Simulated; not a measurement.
# Hf2V4, r2SCAN: a self-consistent calculation at fixed positions

Program: an electronic-structure code (development build), plane waves with its own PAW datasets. The cell matches entry 1537905 of the Crystallography Open Database, at 1.044 times its volume per atom.

## Input

Lengths are in Å, energies in eV and positions fractional. Keys for the starting density, mixing and convergence are left out.

```yaml
crystal:
  lattice:
    - [0.0, 3.75904181, 3.75904181]
    - [3.75904181, 0.0, 3.75904181]
    - [3.75904181, 3.75904181, 0.0]
  atoms:
    - { symbol: Hf, position: [0.0, 0.0, 0.0] }
    - { symbol: Hf, position: [0.25, 0.25, 0.25] }
    - { symbol: V, position: [0.625, 0.625, 0.625] }
    - { symbol: V, position: [0.125, 0.625, 0.625] }
    - { symbol: V, position: [0.625, 0.625, 0.125] }
    - { symbol: V, position: [0.625, 0.125, 0.625] }
kpoints:
  mp_grid: { grid: [4, 4, 4], shift: [0.0, 0.0, 0.0] }
magnetization:
  spin_polarized: false
scf:
  occupations: { method: fermi_dirac }
  lower_state_search: "off"
hamiltonian:
  pseudopotentials: { kind: paw }
  xc: r2scan
basis:
  ecutwfc: 500
```

## Result

- Free energy: -43133.9206 eV per cell, -7188.9868 eV per atom (its zero depends on the PAW datasets)
- Energy extrapolated to zero smearing: -43133.6601 eV per cell
- Valence electrons: 104
- k-points at the start of the run: 8
- Spin: not polarised

Electrons near each atom are the smooth valence density's integral over a sphere (radii in Å: Hf 1.40, V 1.40). The spheres may overlap, only waves up to 11 Å⁻¹ are summed, and the values aren't ionic charges.

| Atom | Electrons |
|---|---|
| Hf 1 | 23.86 |
| Hf 2 | 23.86 |
| V 3 | 12.25 |
| V 4 | 12.25 |
| V 5 | 12.25 |
| V 6 | 12.25 |

Long-wave Fourier components of the smooth valence density, as its integral over the cell times exp(-iG·r), in electrons:

| h k l | d, Å | Re | Im |
|---|---|---|---|
| 0 0 1 | 4.341 | 6.43 | -6.43 |
| 0 1 0 | 4.341 | 6.43 | -6.43 |
| 1 0 0 | 4.341 | 6.43 | -6.43 |
| 1 1 1 | 4.341 | 6.43 | 6.43 |
| 0 1 -1 | 2.658 | 31.8 | 0.00 |
| 1 0 -1 | 2.658 | 31.8 | 0.00 |
| 1 1 2 | 2.658 | 31.8 | 0.00 |
| 1 2 1 | 2.658 | 31.8 | 0.00 |
| 1 -1 0 | 2.658 | 31.8 | 0.00 |
| 2 1 1 | 2.658 | 31.8 | 0.00 |
| 0 1 2 | 2.267 | 23.0 | 23.0 |
| 0 2 1 | 2.267 | 23.0 | 23.0 |
| 1 0 2 | 2.267 | 23.0 | 23.0 |
| 1 1 -1 | 2.267 | 23.0 | -23.0 |

This state isn't known to be the ground state.
